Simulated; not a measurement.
# Br4Be2, a composed functional: a self-consistent calculation at fixed positions

Program: an electronic-structure code (development build), plane waves with its own PAW datasets. The cell is a known structure type with other elements put in, then strained and with its atoms displaced. It was generated, and needn't be a real material.

## Input

Lengths are in Å, energies in eV and positions fractional. Keys for the starting density, mixing and convergence are left out.

```yaml
crystal:
  lattice:
    - [-0.016493, -0.037996, 5.544938]
    - [5.606799, 0.015441, -0.016676]
    - [2.825972, 5.235091, -2.816451]
  atoms:
    - { symbol: Br, position: [0.115178, 0.096337, 0.228123] }
    - { symbol: Br, position: [0.855431, 0.916985, 0.731907] }
    - { symbol: Br, position: [0.412802, 0.324947, 0.806268] }
    - { symbol: Br, position: [0.629996, 0.739607, 0.170785] }
    - { symbol: Be, position: [0.241092, 0.021849, 0.970966] }
    - { symbol: Be, position: [0.758862, 0.014181, 0.991944] }
kpoints:
  mp_grid: { grid: [4, 4, 4], shift: [0.5, 0.5, 0.0] }
magnetization:
  spin_polarized: false
scf:
  occupations: { method: fermi_dirac }
  lower_state_search: "off"
hamiltonian:
  pseudopotentials: { kind: paw }
  xc: { exchange: r2scan, correlation: pbesol }
basis:
  ecutwfc: 500
```

## Result

- Free energy: -11390.1024 eV per cell, -1898.3504 eV per atom (its zero depends on the PAW datasets)
- Energy extrapolated to zero smearing: -11390.1024 eV per cell
- Valence electrons: 32
- k-points at the start of the run: 32
- Spin: not polarised

Electrons near each atom are the smooth valence density's integral over a sphere (radii in Å: Br 1.40, Be 1.31). The spheres may overlap, only waves up to 11 Å⁻¹ are summed, and the values aren't ionic charges.

| Atom | Electrons |
|---|---|
| Br 1 | 6.23 |
| Br 2 | 6.17 |
| Br 3 | 6.32 |
| Br 4 | 6.41 |
| Be 5 | 2.17 |
| Be 6 | 2.88 |

Long-wave Fourier components of the smooth valence density, as its integral over the cell times exp(-iG·r), in electrons:

| h k l | d, Å | Re | Im |
|---|---|---|---|
| 0 0 1 | 5.208 | 6.84 | 0.60 |
| 0 1 1 | 4.948 | 4.68 | -1.45 |
| 0 1 0 | 4.926 | 8.18 | -0.09 |
| 1 0 -1 | 4.922 | -1.46 | 1.66 |
| 1 0 0 | 4.867 | -0.75 | 1.73 |
| 1 -1 -1 | 3.954 | 0.60 | 0.07 |
| 1 1 0 | 3.931 | -1.56 | 1.29 |
| 1 -1 -2 | 3.170 | -12.3 | 1.29 |
| 1 1 -1 | 3.146 | 9.82 | -2.04 |
| 1 -1 0 | 3.129 | 11.0 | 1.22 |
| 1 1 1 | 3.129 | -12.0 | 0.61 |
| 1 0 -2 | 2.961 | -3.60 | 0.62 |
| 0 1 2 | 2.959 | 1.07 | -1.25 |
| 0 1 -1 | 2.945 | -1.37 | 0.81 |

This state isn't known to be the ground state.
